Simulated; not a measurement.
# Zn2Ca3N4, r2SCAN: a self-consistent calculation at fixed positions

Program: an electronic-structure code (development build), plane waves with its own PAW datasets. The cell is a crystal's, with a point defect. It was generated, and needn't be a real material.

## Input

Lengths are in Å, energies in eV and positions fractional. Keys for the starting density, mixing and convergence are left out.

```yaml
crystal:
  lattice:
    - [-0.032019, 7.154033, 0.040038]
    - [3.582663, -0.016009, 0.035982]
    - [1.719776, 1.745146, -6.208851]
  atoms:
    - { symbol: Zn, position: [0.994063, 0.016498, 0.98776] }
    - { symbol: Zn, position: [0.497177, 0.018905, 0.991071] }
    - { symbol: Ca, position: [0.168869, 0.352817, 0.325789] }
    - { symbol: Ca, position: [0.671127, 0.34566, 0.348154] }
    - { symbol: Ca, position: [0.344522, 0.6434, 0.686274] }
    - { symbol: "N", position: [0.061521, 0.160597, 0.705785] }
    - { symbol: "N", position: [0.582271, 0.162706, 0.710214] }
    - { symbol: "N", position: [0.414652, 0.858159, 0.302939] }
    - { symbol: "N", position: [0.916336, 0.846298, 0.303996] }
kpoints:
  mp_grid: { grid: [3, 5, 3], shift: [0.5, 0.5, 0.5] }
magnetization:
  spin_polarized: false
scf:
  occupations: { method: methfessel_paxton, width: 0.2097 }
  lower_state_search: "off"
hamiltonian:
  pseudopotentials: { kind: paw }
  xc: r2scan
basis:
  ecutwfc: 500
```

## Result

- Free energy: -13656.7339 eV per cell, -1517.4149 eV per atom (its zero depends on the PAW datasets)
- Energy extrapolated to zero smearing: -13656.7357 eV per cell
- Valence electrons: 74
- k-points at the start of the run: 23
- Spin: not polarised

Electrons near each atom are the smooth valence density's integral over a sphere (radii in Å: Zn 1.40, Ca 1.40, N 1.02). The spheres may overlap, only waves up to 11 Å⁻¹ are summed, and the values aren't ionic charges.

| Atom | Electrons |
|---|---|
| Zn 1 | 11.90 |
| Zn 2 | 11.95 |
| Ca 3 | 8.56 |
| Ca 4 | 8.57 |
| Ca 5 | 8.56 |
| N 6 | 4.67 |
| N 7 | 4.77 |
| N 8 | 4.74 |
| N 9 | 4.63 |

Long-wave Fourier components of the smooth valence density, as its integral over the cell times exp(-iG·r), in electrons:

| h k l | d, Å | Re | Im |
|---|---|---|---|
| 1 0 0 | 6.897 | -4.39 | -6.26 |
| 0 0 1 | 6.236 | 3.83 | -4.92 |
| 1 0 1 | 5.392 | 6.81 | -2.22 |
| 1 0 -1 | 4.114 | -2.57 | 5.13 |
| 0 1 0 | 3.462 | 15.5 | -7.55 |
| 2 0 0 | 3.449 | 17.4 | -2.92 |
| 2 0 1 | 3.428 | 17.6 | 9.17 |
| 0 1 1 | 3.424 | 19.7 | 4.33 |
| 1 -1 0 | 3.194 | -2.46 | 5.74 |
| 1 0 2 | 3.175 | -2.52 | 6.57 |
| 1 1 1 | 3.156 | -3.35 | 6.69 |
| 0 0 2 | 3.118 | -4.61 | 9.22 |
| 1 1 0 | 3.003 | 5.83 | 0.91 |
| 1 -1 -1 | 2.985 | 6.03 | -0.21 |

This state isn't known to be the ground state.
